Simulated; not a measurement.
# Ba2Mg2F8, a composed functional: a self-consistent calculation at fixed positions

Program: an electronic-structure code (development build), plane waves with its own PAW datasets. The cell is strained, with displaced atoms. It was generated, and needn't be a real material.

## Input

Lengths are in Å, energies in eV and positions fractional. Keys for the starting density, mixing and convergence are left out.

```yaml
crystal:
  lattice:
    - [4.243246, 0.085883, 0.028436]
    - [1.970615, -7.06881, 0.019004]
    - [-0.040099, 0.003838, -5.657847]
  atoms:
    - { symbol: Ba, position: [0.85148, 0.305117, 0.459746] }
    - { symbol: Ba, position: [0.150775, 0.688776, 0.968516] }
    - { symbol: Mg, position: [0.415804, 0.178249, 0.991026] }
    - { symbol: Mg, position: [0.585617, 0.833739, 0.507719] }
    - { symbol: F, position: [0.311487, 0.395571, 0.208511] }
    - { symbol: F, position: [0.697336, 0.612151, 0.69632] }
    - { symbol: F, position: [0.347042, 0.327735, 0.730154] }
    - { symbol: F, position: [0.665055, 0.674354, 0.230713] }
    - { symbol: F, position: [0.476381, 0.043138, 0.306739] }
    - { symbol: F, position: [0.507452, 0.953653, 0.811952] }
    - { symbol: F, position: [0.921299, 0.151741, 0.982704] }
    - { symbol: F, position: [0.069514, 0.83989, 0.51393] }
kpoints:
  mp_grid: { grid: [5, 3, 3], shift: [0.5, 0.5, 0.0] }
magnetization:
  spin_polarized: false
scf:
  occupations: { method: gaussian, width: 0.0307 }
  lower_state_search: "off"
hamiltonian:
  pseudopotentials: { kind: paw }
  xc: { exchange: { pbe: 0.85, slater: 0.15 }, correlation: lda }
basis:
  ecutwfc: 420
```

## Result

- Free energy: -22354.8009 eV per cell, -1862.9001 eV per atom (its zero depends on the PAW datasets)
- Energy extrapolated to zero smearing: -22354.8009 eV per cell
- Valence electrons: 96
- k-points at the start of the run: 23
- Spin: not polarised

Electrons near each atom are the smooth valence density's integral over a sphere (radii in Å: Ba 1.40, Mg 1.40, F 0.96). The spheres may overlap, only waves up to 11 Å⁻¹ are summed, and the values aren't ionic charges.

| Atom | Electrons |
|---|---|
| Ba 1 | 7.37 |
| Ba 2 | 7.38 |
| Mg 3 | 10.13 |
| Mg 4 | 10.18 |
| F 5 | 6.78 |
| F 6 | 6.78 |
| F 7 | 6.79 |
| F 8 | 6.77 |
| F 9 | 6.78 |
| F 10 | 6.80 |
| F 11 | 6.73 |
| F 12 | 6.74 |

Long-wave Fourier components of the smooth valence density, as its integral over the cell times exp(-iG·r), in electrons:

| h k l | d, Å | Re | Im |
|---|---|---|---|
| 0 1 0 | 7.107 | 6.66 | 0.25 |
| 0 0 1 | 5.657 | -0.24 | 1.62 |
| 0 1 -1 | 4.430 | 1.99 | -15.3 |
| 0 1 1 | 4.423 | -1.97 | -12.7 |
| 1 0 0 | 4.110 | -19.8 | 0.10 |
| 1 1 0 | 4.018 | -19.2 | 0.97 |
| 0 2 0 | 3.554 | -14.0 | 0.28 |
| 1 0 -1 | 3.346 | 0.00 | -10.6 |
| 1 0 1 | 3.305 | -0.61 | -10.1 |
| 1 1 -1 | 3.297 | -0.16 | 9.51 |
| 1 1 1 | 3.255 | 1.61 | 10.0 |
| 1 -1 0 | 3.227 | 5.25 | -0.61 |
| 1 2 0 | 3.096 | 5.24 | -2.25 |
| 0 2 -1 | 3.012 | 3.03 | -21.1 |

This state isn't known to be the ground state.
